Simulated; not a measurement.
# Zn18O17, r2SCAN: a self-consistent calculation at fixed positions

Program: an electronic-structure code (development build), plane waves with its own PAW datasets. The cell is a crystal's, with a point defect. It was generated, and needn't be a real material.

## Input

Lengths are in Å, energies in eV and positions fractional. Keys for the starting density, mixing and convergence are left out.

```yaml
crystal:
  lattice:
    - [9.77806782, 0.0, 0.0]
    - [-4.88903391, 8.46805513, 0.0]
    - [0.0, 0.0, 5.26385984]
  atoms:
    - { symbol: Zn, position: [0.111111111, 0.888888889, 0.0] }
    - { symbol: Zn, position: [0.111111111, 0.222222222, 0.0] }
    - { symbol: Zn, position: [0.109277763, 0.554638882, 0.999001742], spin: 0.25 }
    - { symbol: Zn, position: [0.444444444, 0.888888889, 0.0] }
    - { symbol: Zn, position: [0.444444444, 0.222222222, 0.0] }
    - { symbol: Zn, position: [0.444444444, 0.555555556, 0.0] }
    - { symbol: Zn, position: [0.777777778, 0.888888889, 0.0] }
    - { symbol: Zn, position: [0.778694452, 0.22405557, 0.999001742], spin: 0.25 }
    - { symbol: Zn, position: [0.778694452, 0.554638882, 0.999001742], spin: 0.25 }
    - { symbol: Zn, position: [0.222222222, 0.777777778, 0.5] }
    - { symbol: Zn, position: [0.222222222, 0.111111111, 0.5] }
    - { symbol: Zn, position: [0.222222222, 0.444444444, 0.5] }
    - { symbol: Zn, position: [0.555555556, 0.777777778, 0.5] }
    - { symbol: Zn, position: [0.555555556, 0.111111111, 0.5] }
    - { symbol: Zn, position: [0.555555556, 0.444444444, 0.5] }
    - { symbol: Zn, position: [0.888888889, 0.777777778, 0.5] }
    - { symbol: Zn, position: [0.888888889, 0.111111111, 0.5] }
    - { symbol: Zn, position: [0.888888889, 0.444444444, 0.503113696], spin: 0.25 }
    - { symbol: O, position: [0.111111111, 0.888888889, 0.379] }
    - { symbol: O, position: [0.111111111, 0.222222222, 0.379] }
    - { symbol: O, position: [0.111111111, 0.555555556, 0.379] }
    - { symbol: O, position: [0.444444444, 0.888888889, 0.379] }
    - { symbol: O, position: [0.444444444, 0.222222222, 0.379] }
    - { symbol: O, position: [0.444444444, 0.555555556, 0.379] }
    - { symbol: O, position: [0.777777778, 0.888888889, 0.379] }
    - { symbol: O, position: [0.777777778, 0.222222222, 0.379] }
    - { symbol: O, position: [0.777777778, 0.555555556, 0.379] }
    - { symbol: O, position: [0.222222222, 0.777777778, 0.879] }
    - { symbol: O, position: [0.222222222, 0.111111111, 0.879] }
    - { symbol: O, position: [0.222222222, 0.444444444, 0.879] }
    - { symbol: O, position: [0.555555556, 0.777777778, 0.879] }
    - { symbol: O, position: [0.555555556, 0.111111111, 0.879] }
    - { symbol: O, position: [0.555555556, 0.444444444, 0.879] }
    - { symbol: O, position: [0.888888889, 0.777777778, 0.879] }
    - { symbol: O, position: [0.888888889, 0.111111111, 0.879] }
kpoints:
  mp_grid: { grid: [2, 2, 4], shift: [0.0, 0.0, 0.0] }
magnetization:
  spin_polarized: true
scf:
  occupations: { method: fermi_dirac }
hamiltonian:
  pseudopotentials: { kind: paw }
  xc: r2scan
basis:
  ecutwfc: 500
total_charge: 1
```

## Result

- Free energy: -69545.2871 eV per cell, -1987.0082 eV per atom (its zero depends on the PAW datasets)
- Energy extrapolated to zero smearing: -69545.2615 eV per cell
- Valence electrons: 317
- k-points at the start of the run: 6
- Spin: collinear

Electrons near each atom are the smooth valence density's integral over a sphere (radii in Å: Zn 1.40, O 0.95). The spheres may overlap, only waves up to 11 Å⁻¹ are summed, and the values aren't ionic charges. The spin moments are the program's own, from other spheres that don't overlap.

| Atom | Electrons | Spin moment, μB |
|---|---|---|
| Zn 1 | 11.73 | 0.00 |
| Zn 2 | 11.73 | 0.00 |
| Zn 3 | 11.45 | 0.02 |
| Zn 4 | 11.72 | 0.00 |
| Zn 5 | 11.73 | 0.00 |
| Zn 6 | 11.72 | 0.00 |
| Zn 7 | 11.72 | 0.00 |
| Zn 8 | 11.45 | 0.02 |
| Zn 9 | 11.45 | 0.02 |
| Zn 10 | 11.73 | 0.00 |
| Zn 11 | 11.73 | 0.00 |
| Zn 12 | 11.73 | 0.00 |
| Zn 13 | 11.73 | 0.00 |
| Zn 14 | 11.73 | 0.00 |
| Zn 15 | 11.73 | 0.00 |
| Zn 16 | 11.73 | 0.00 |
| Zn 17 | 11.73 | 0.00 |
| Zn 18 | 11.46 | 0.01 |
| O 19 | 5.73 | 0.00 |
| O 20 | 5.73 | 0.00 |
| O 21 | 5.71 | 0.04 |
| O 22 | 5.73 | 0.00 |
| O 23 | 5.73 | 0.00 |
| O 24 | 5.73 | 0.00 |
| O 25 | 5.73 | 0.00 |
| O 26 | 5.71 | 0.04 |
| O 27 | 5.71 | 0.04 |
| O 28 | 5.72 | 0.03 |
| O 29 | 5.73 | 0.00 |
| O 30 | 5.72 | 0.03 |
| O 31 | 5.73 | 0.01 |
| O 32 | 5.72 | 0.03 |
| O 33 | 5.72 | 0.03 |
| O 34 | 5.72 | 0.03 |
| O 35 | 5.72 | 0.03 |

Long-wave Fourier components of the smooth valence density, as its integral over the cell times exp(-iG·r), in electrons:

| h k l | d, Å | Re | Im |
|---|---|---|---|
| 0 1 0 | 8.468 | 5.43 | 1.87 |
| 1 0 0 | 8.468 | -4.34 | -3.77 |
| 1 -1 0 | 8.468 | 5.43 | 1.87 |
| 0 0 1 | 5.264 | -4.12 | -3.47 |
| 1 1 0 | 4.889 | 2.58 | 4.47 |
| 1 -2 0 | 4.889 | -5.16 | 0.00 |
| 2 -1 0 | 4.889 | 2.58 | 4.47 |
| 0 1 1 | 4.471 | 2.31 | 4.35 |
| 0 1 -1 | 4.471 | 4.68 | -1.96 |
| 1 0 1 | 4.471 | -0.64 | -5.03 |
| 1 0 -1 | 4.471 | -4.92 | 0.18 |
| 1 -1 1 | 4.471 | 2.31 | 4.35 |
| 1 -1 -1 | 4.471 | 4.68 | -1.96 |
| 0 2 0 | 4.234 | -4.10 | -2.94 |

This state isn't known to be the ground state.
